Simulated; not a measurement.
# O10Sr2CsTa3, a composed functional: a self-consistent calculation at fixed positions

Program: an electronic-structure code (development build), plane waves with its own PAW datasets. The cell is strained, with displaced atoms. It was generated, and needn't be a real material.

## Input

Lengths are in Å, energies in eV and positions fractional. Keys for the starting density, mixing and convergence are left out.

```yaml
crystal:
  lattice:
    - [3.86248869, -0.0003402, 0.01005496]
    - [-0.0003402, 3.87822073, -0.01746343]
    - [0.04006486, -0.06958455, 15.33568276]
  atoms:
    - { symbol: O, position: [0.02158851, 0.47286445, 0.25863405] }
    - { symbol: O, position: [0.53769467, 0.9864062, 0.256137] }
    - { symbol: O, position: [0.96908477, 0.46599128, 0.74478894] }
    - { symbol: O, position: [0.5364615, 0.99202609, 0.7521592] }
    - { symbol: Sr, position: [0.49161665, 0.50955269, 0.14120012] }
    - { symbol: Sr, position: [0.53079333, 0.49705183, 0.86046347] }
    - { symbol: O, position: [0.00857739, 0.99032368, 0.39490214] }
    - { symbol: O, position: [0.97665605, 0.01283142, 0.60323873] }
    - { symbol: Cs, position: [0.51864337, 0.47333272, 0.49317142] }
    - { symbol: Ta, position: [0.99793552, 0.95274611, 0.27906744] }
    - { symbol: Ta, position: [0.96495173, 0.00871603, 0.71617683] }
    - { symbol: O, position: [0.00199344, 0.01440578, 0.13059255] }
    - { symbol: O, position: [0.00163, 0.99432853, 0.8792656] }
    - { symbol: O, position: [0.00835576, 0.53498945, 0.99854882] }
    - { symbol: O, position: [0.49415635, 0.01477002, 0.0048987] }
    - { symbol: Ta, position: [0.98669181, 0.98312495, 0.00527153] }
kpoints:
  mp_grid: { grid: [5, 5, 2], shift: [0.5, 0.5, 0.5] }
magnetization:
  spin_polarized: false
scf:
  occupations: { method: methfessel_paxton, width: 0.0263 }
  lower_state_search: "off"
hamiltonian:
  pseudopotentials: { kind: paw }
  xc: { exchange: b88, correlation: pbe }
basis:
  ecutwfc: 420
```

## Result

- Free energy: -48419.9018 eV per cell, -3026.2439 eV per atom (its zero depends on the PAW datasets)
- Energy extrapolated to zero smearing: -48419.9018 eV per cell
- Valence electrons: 128
- k-points at the start of the run: 25
- Spin: not polarised

Electrons near each atom are the smooth valence density's integral over a sphere (radii in Å: O 0.95, Sr 1.40, Cs 1.40, Ta 1.40). The spheres may overlap, only waves up to 11 Å⁻¹ are summed, and the values aren't ionic charges.

| Atom | Electrons |
|---|---|
| O 1 | 5.85 |
| O 2 | 5.87 |
| O 3 | 5.87 |
| O 4 | 5.91 |
| Sr 5 | 8.10 |
| Sr 6 | 8.10 |
| O 7 | 5.75 |
| O 8 | 5.80 |
| Cs 9 | 6.71 |
| Ta 10 | 12.46 |
| Ta 11 | 12.79 |
| O 12 | 5.79 |
| O 13 | 5.75 |
| O 14 | 5.94 |
| O 15 | 5.87 |
| Ta 16 | 12.72 |

Long-wave Fourier components of the smooth valence density, as the integral over the cell of the density times exp(-iG·r), in electrons:

| h k l | d, Å | Re | Im |
|---|---|---|---|
| 0 0 1 | 15.335 | 21.4 | -1.35 |
| 0 0 2 | 7.668 | -14.2 | 0.01 |
| 0 0 3 | 5.112 | 11.1 | -0.65 |
| 0 1 0 | 3.878 | 28.7 | 1.30 |
| 1 0 0 | 3.862 | 28.8 | 6.59 |
| 0 0 4 | 3.834 | 24.1 | -0.29 |
| 0 1 -1 | 3.768 | -2.22 | 2.19 |
| 0 1 1 | 3.752 | 4.72 | 1.86 |
| 1 0 1 | 3.750 | -4.36 | -0.95 |
| 1 0 -1 | 3.741 | 5.55 | -0.31 |
| 0 1 -2 | 3.473 | -3.54 | 1.70 |
| 1 0 2 | 3.457 | -5.28 | -4.45 |
| 0 1 2 | 3.448 | -7.04 | -1.08 |
| 1 0 -2 | 3.442 | -5.81 | -2.66 |

This state isn't known to be the ground state.
